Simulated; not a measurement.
# SiRh3Dy, a composed functional: a self-consistent calculation at fixed positions

Program: an electronic-structure code (development build), plane waves with its own PAW datasets. The cell is a known structure type with other elements put in, at an estimated volume. It was generated, and needn't be a real material.

## Input

Lengths are in Å, energies in eV and positions fractional. Keys for the starting density, mixing and convergence are left out.

```yaml
crystal:
  lattice:
    - [4.361001, 0.0, 0.0]
    - [0.0, 4.361001, 0.0]
    - [0.0, 0.0, 4.361001]
  atoms:
    - { symbol: Si, position: [0.5, 0.5, 0.5] }
    - { symbol: Rh, position: [0.0, 0.5, 0.5] }
    - { symbol: Rh, position: [0.5, 0.0, 0.5] }
    - { symbol: Rh, position: [0.5, 0.5, 0.0] }
    - { symbol: Dy, position: [0.0, 0.0, 0.0] }
kpoints:
  mp_grid: { grid: [4, 4, 4], shift: [0.0, 0.0, 0.0] }
magnetization:
  spin_polarized: false
scf:
  occupations: { method: fermi_dirac }
  lower_state_search: standard
hamiltonian:
  pseudopotentials: { kind: paw }
  xc: { exchange: r2scan, correlation: pbe }
basis:
  ecutwfc: 500
```

## Result

- Free energy: -30497.9368 eV per cell, -6099.5874 eV per atom (its zero depends on the PAW datasets)
- Energy extrapolated to zero smearing: -30497.7709 eV per cell
- Valence electrons: 75
- k-points at the start of the run: 36 (the crystal's symmetry wasn't imposed)
- Spin: not polarised

Electrons near each atom are the smooth valence density's integral over a sphere (radii in Å: Si 1.40, Rh 1.40, Dy 1.40). The spheres may overlap, only waves up to 11 Å⁻¹ are summed, and the values aren't ionic charges.

| Atom | Electrons |
|---|---|
| Si 1 | 5.38 |
| Rh 2 | 16.57 |
| Rh 3 | 16.57 |
| Rh 4 | 16.57 |
| Dy 5 | 17.76 |

Long-wave Fourier components of the smooth valence density, as its integral over the cell times exp(-iG·r), in electrons:

| h k l | d, Å | Re | Im |
|---|---|---|---|
| 0 0 1 | 4.361 | -0.24 | 0.00 |
| 0 1 0 | 4.361 | -0.24 | 0.00 |
| 1 0 0 | 4.361 | -0.24 | 0.00 |
| 0 1 1 | 3.084 | 2.94 | 0.00 |
| 0 1 -1 | 3.084 | 2.94 | 0.00 |
| 1 0 1 | 3.084 | 2.94 | 0.00 |
| 1 0 -1 | 3.084 | 2.94 | 0.00 |
| 1 1 0 | 3.084 | 2.94 | 0.00 |
| 1 -1 0 | 3.084 | 2.94 | 0.00 |
| 1 1 1 | 2.518 | 37.5 | 0.00 |
| 1 1 -1 | 2.518 | 37.5 | 0.00 |
| 1 -1 1 | 2.518 | 37.5 | 0.00 |
| 1 -1 -1 | 2.518 | 37.5 | 0.00 |
| 0 0 2 | 2.180 | 32.4 | 0.00 |

This state isn't known to be the ground state.
